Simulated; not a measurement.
# RbF3, PBE: a self-consistent calculation at fixed positions

Program: an electronic-structure code (development build), plane waves with its own PAW datasets. The system is an isolated atom, molecule or cluster in a periodic box.

## Input

Lengths are in Å, energies in eV and positions fractional. Keys for the starting density, mixing and convergence are left out.

```yaml
crystal:
  lattice:
    - [16.927106, 0.0, 0.0]
    - [0.0, 16.927106, 0.0]
    - [0.0, 0.0, 16.927106]
  atoms:
    - { symbol: Rb, position: [0.5, 0.5, 0.5] }
    - { symbol: F, position: [0.656056186, 0.5, 0.564110505] }
    - { symbol: F, position: [0.421971907, 0.635148622, 0.564110505] }
    - { symbol: F, position: [0.421971907, 0.364851378, 0.564110505] }
kpoints:
  mp_grid: { grid: [1, 1, 1], shift: [0.0, 0.0, 0.0] }
magnetization:
  spin_polarized: false
scf:
  occupations: { method: fermi_dirac }
  lower_state_search: "off"
hamiltonian:
  pseudopotentials: { kind: paw }
  xc: pbe
basis:
  ecutwfc: 420
```

## Result

- Free energy: -5686.8646 eV per cell, -1421.7161 eV per atom (its zero depends on the PAW datasets)
- Energy extrapolated to zero smearing: -5686.5536 eV per cell
- Valence electrons: 30
- k-points at the start of the run: 1
- Spin: not polarised

Electrons near each atom are the smooth valence density's integral over a sphere (radii in Å: Rb 1.40, F 0.96). The spheres may overlap, only waves up to 11 Å⁻¹ are summed, and the values aren't ionic charges.

| Atom | Electrons |
|---|---|
| Rb 1 | 7.42 |
| F 2 | 6.40 |
| F 3 | 6.40 |
| F 4 | 6.40 |

Long-wave Fourier components of the smooth valence density, as its integral over the cell times exp(-iG·r), in electrons:

| h k l | d, Å | Re | Im |
|---|---|---|---|
| 0 0 1 | 16.927 | -27.9 | 8.47 |
| 0 1 0 | 16.927 | -24.7 | 0.00 |
| 1 0 0 | 16.927 | -24.7 | -0.80 |
| 0 1 1 | 11.969 | 23.1 | -6.49 |
| 0 1 -1 | 11.969 | 23.1 | 6.49 |
| 1 0 1 | 11.969 | 23.4 | -5.76 |
| 1 0 -1 | 11.969 | 22.7 | 7.21 |
| 1 1 0 | 11.969 | 20.1 | -1.49 |
| 1 -1 0 | 11.969 | 20.1 | -1.49 |
| 1 1 1 | 9.773 | -18.3 | 6.12 |
| 1 1 -1 | 9.773 | -19.4 | -3.41 |
| 1 -1 1 | 9.773 | -18.3 | 6.12 |
| 1 -1 -1 | 9.773 | -19.4 | -3.41 |
| 0 0 2 | 8.464 | 22.0 | -15.1 |

This state isn't known to be the ground state.
